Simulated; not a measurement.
# CoCl2, HSE06: a self-consistent calculation at fixed positions

Program: an electronic-structure code (development build), plane waves with its own PAW datasets. The cell is a known structure type with other elements put in, at an estimated volume. It was generated, and needn't be a real material.

## Input

Lengths are in Å, energies in eV and positions fractional. Keys for the starting density, mixing and convergence are left out.

```yaml
crystal:
  lattice:
    - [3.608959, 0.0, 0.0]
    - [-1.80448, 3.125455, 0.0]
    - [0.0, 0.0, 5.951218]
  atoms:
    - { symbol: Co, position: [0.0, 0.0, 0.0] }
    - { symbol: Cl, position: [0.6667, 0.3333, 0.2381] }
    - { symbol: Cl, position: [0.3333, 0.6667, 0.7619] }
kpoints:
  mp_grid: { grid: [4, 4, 2], shift: [0, 0, 0] }
magnetization:
  spin_polarized: false
scf:
  occupations: { method: gaussian, width: 0.0702 }
hamiltonian:
  pseudopotentials: { kind: paw }
  xc: hse06
basis:
  ecutwfc: 420
```

## Result

The hybrid ran on the mesh above. Its free energy and density were then corrected to a 6×6×3 mesh, by adding the change that a PBE run showed between the two meshes.

- Free energy: -7285.1475 eV per cell, -2428.3825 eV per atom (its zero depends on the PAW datasets)
- Valence electrons: 31
- k-points at the start of the run: 14
- Spin: not polarised

Electrons near each atom are the smooth valence density's integral over a sphere (radii in Å: Co 1.39, Cl 1.28). The spheres may overlap, only waves up to 11 Å⁻¹ are summed, and the values aren't ionic charges.

| Atom | Electrons |
|---|---|
| Co 1 | 16.05 |
| Cl 2 | 6.18 |
| Cl 3 | 6.18 |

Long-wave Fourier components of the smooth valence density, as its integral over the cell times exp(-iG·r), in electrons:

| h k l | d, Å | Re | Im |
|---|---|---|---|
| 0 0 1 | 5.951 | 16.3 | 0.00 |
| 0 1 0 | 3.126 | 9.04 | 0.00 |
| 1 0 0 | 3.126 | 9.04 | 0.00 |
| 1 -1 0 | 3.126 | 9.04 | 0.00 |
| 0 0 2 | 2.976 | 5.68 | 0.00 |
| 0 1 1 | 2.767 | 6.43 | 0.00 |
| 0 1 -1 | 2.767 | 17.0 | 0.00 |
| 1 0 1 | 2.767 | 17.0 | 0.00 |
| 1 0 -1 | 2.767 | 6.43 | 0.00 |
| 1 -1 1 | 2.767 | 6.41 | 0.00 |
| 1 -1 -1 | 2.767 | 17.1 | 0.00 |
| 1 0 2 | 2.155 | 12.4 | 0.00 |
| 1 0 -2 | 2.155 | 11.5 | 0.00 |
| 0 1 2 | 2.155 | 11.5 | 0.00 |

This state isn't known to be the ground state.
